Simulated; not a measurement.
# Be4Fe3Ru, PBE: a self-consistent calculation at fixed positions

Program: an electronic-structure code (development build), plane waves with its own PAW datasets. The cell is a crystal's, with a point defect. It was generated, and needn't be a real material.

## Input

Lengths are in Å, energies in eV and positions fractional. Keys for the starting density, mixing and convergence are left out.

```yaml
crystal:
  lattice:
    - [2.665004, -0.013427, -2.676516]
    - [0.013584, 5.438846, 0.040437]
    - [2.676374, 0.02701, 2.687887]
  atoms:
    - { symbol: Be, position: [0.049792, 0.245418, 0.53883] }
    - { symbol: Be, position: [0.003631, 0.770862, 0.575074] }
    - { symbol: Be, position: [0.46938, 0.310849, 0.043038] }
    - { symbol: Be, position: [0.533924, 0.762265, 0.021796] }
    - { symbol: Fe, position: [0.990106, 0.042559, 0.969261] }
    - { symbol: Fe, position: [0.976062, 0.504426, 0.016798] }
    - { symbol: Ru, position: [0.535183, 0.985203, 0.498021] }
    - { symbol: Fe, position: [0.481539, 0.547722, 0.496761] }
kpoints:
  mp_grid: { grid: [5, 4, 5], shift: [0.0, 0.5, 0.5] }
magnetization:
  spin_polarized: true
  magnetic_field: -4.32
scf:
  occupations: { method: fermi_dirac }
hamiltonian:
  pseudopotentials: { kind: paw }
  xc: pbe
basis:
  ecutwfc: 420
```

## Result

- Free energy: -19690.9169 eV per cell, -2461.3646 eV per atom (its zero depends on the PAW datasets)
- Energy extrapolated to zero smearing: -19690.8122 eV per cell
- Valence electrons: 72
- k-points at the start of the run: 50
- Spin: collinear
- Total spin moment of the cell: about -6.0 μB

Electrons near each atom are the smooth valence density's integral over a sphere (radii in Å: Be 1.31, Fe 1.40, Ru 1.40). The spheres may overlap, only waves up to 11 Å⁻¹ are summed, and the values aren't ionic charges. The spin moments are the program's own, from other spheres that don't overlap.

| Atom | Electrons | Spin moment, μB |
|---|---|---|
| Be 1 | 2.66 | 0.04 |
| Be 2 | 2.82 | 0.04 |
| Be 3 | 2.53 | 0.05 |
| Be 4 | 2.76 | 0.04 |
| Fe 5 | 16.15 | -1.80 |
| Fe 6 | 16.06 | -1.75 |
| Ru 7 | 15.61 | -0.40 |
| Fe 8 | 16.18 | -1.77 |

Long-wave Fourier components of the smooth valence density, as its integral over the cell times exp(-iG·r), in electrons:

| h k l | d, Å | Re | Im |
|---|---|---|---|
| 0 1 0 | 5.438 | -0.83 | 2.21 |
| 0 0 1 | 3.793 | 1.07 | 1.03 |
| 1 0 0 | 3.777 | 1.48 | 3.47 |
| 0 1 1 | 3.132 | 0.78 | -3.36 |
| 1 -1 0 | 3.112 | 1.57 | 9.69 |
| 1 1 0 | 3.092 | 1.27 | -4.66 |
| 0 1 -1 | 3.091 | -0.16 | -10.6 |
| 0 2 0 | 2.719 | 35.7 | -10.0 |
| 1 0 -1 | 2.682 | 38.2 | -0.11 |
| 1 0 1 | 2.671 | 38.2 | 3.63 |
| 1 -1 -1 | 2.420 | -1.57 | -7.64 |
| 1 1 1 | 2.402 | -2.22 | 0.44 |
| 1 -1 1 | 2.393 | -2.87 | -2.15 |
| 1 1 -1 | 2.391 | -2.65 | -5.09 |

This state isn't known to be the ground state.
